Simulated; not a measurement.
# BaGd2NiO5, PBE: a self-consistent calculation at fixed positions

Program: an electronic-structure code (development build), plane waves with its own PAW datasets. The cell is strained, with displaced atoms. It was generated, and needn't be a real material.

## Input

Lengths are in Å, energies in eV and positions fractional. Keys for the starting density, mixing and convergence are left out.

```yaml
crystal:
  lattice:
    - [-0.013634, 5.943007, 0.096405]
    - [3.845258, -0.008857, -0.036245]
    - [1.970764, 2.872125, -6.000761]
  atoms:
    - { symbol: Ba, position: [0.003543, 0.995197, 0.999371] }
    - { symbol: Gd, position: [0.697218, 0.204105, 0.598444] }
    - { symbol: Gd, position: [0.297108, 0.816307, 0.398296] }
    - { symbol: Ni, position: [0.496645, 0.494901, 0.006083] }
    - { symbol: O, position: [0.113275, 0.341058, 0.292684] }
    - { symbol: O, position: [0.599953, 0.340708, 0.304351] }
    - { symbol: O, position: [0.880688, 0.654846, 0.705743] }
    - { symbol: O, position: [0.401656, 0.656766, 0.703653] }
    - { symbol: O, position: [0.500174, 0.006621, 0.995354] }
kpoints:
  mp_grid: { grid: [4, 5, 3], shift: [0.0, 0.0, 0.0] }
magnetization:
  spin_polarized: false
scf:
  occupations: { method: fermi_dirac }
  lower_state_search: "off"
hamiltonian:
  pseudopotentials: { kind: paw }
  xc: pbe
basis:
  ecutwfc: 420
```

## Result

- Free energy: -33286.4991 eV per cell, -3698.4999 eV per atom (its zero depends on the PAW datasets)
- Energy extrapolated to zero smearing: -33285.6660 eV per cell
- Valence electrons: 94
- k-points at the start of the run: 31
- Spin: not polarised

Electrons near each atom are the smooth valence density's integral over a sphere (radii in Å: Ba 1.40, Gd 1.40, Ni 1.38, O 0.95). The spheres may overlap, only waves up to 11 Å⁻¹ are summed, and the values aren't ionic charges.

| Atom | Electrons |
|---|---|
| Ba 1 | 7.33 |
| Gd 2 | 15.86 |
| Gd 3 | 15.83 |
| Ni 4 | 17.72 |
| O 5 | 5.58 |
| O 6 | 5.59 |
| O 7 | 5.57 |
| O 8 | 5.58 |
| O 9 | 5.69 |

Long-wave Fourier components of the smooth valence density, as its integral over the cell times exp(-iG·r), in electrons:

| h k l | d, Å | Re | Im |
|---|---|---|---|
| 0 0 1 | 6.028 | -1.78 | -0.60 |
| 1 0 0 | 5.397 | -24.9 | -0.44 |
| 1 0 1 | 5.263 | -24.5 | -0.76 |
| 0 1 1 | 3.683 | -11.3 | -0.19 |
| 0 1 0 | 3.644 | -7.71 | -1.19 |
| 1 0 -1 | 3.379 | 5.24 | -0.68 |
| 1 0 2 | 3.280 | 3.71 | 0.91 |
| 1 -1 0 | 3.234 | -8.26 | -2.36 |
| 1 1 1 | 3.222 | -8.57 | 1.12 |
| 0 0 2 | 3.014 | 12.9 | -0.32 |
| 2 0 1 | 2.970 | 24.2 | 0.93 |
| 1 -1 -1 | 2.889 | 28.7 | 1.44 |
| 1 1 0 | 2.844 | 27.4 | -0.06 |
| 1 1 2 | 2.839 | 28.5 | -0.01 |

This state isn't known to be the ground state.
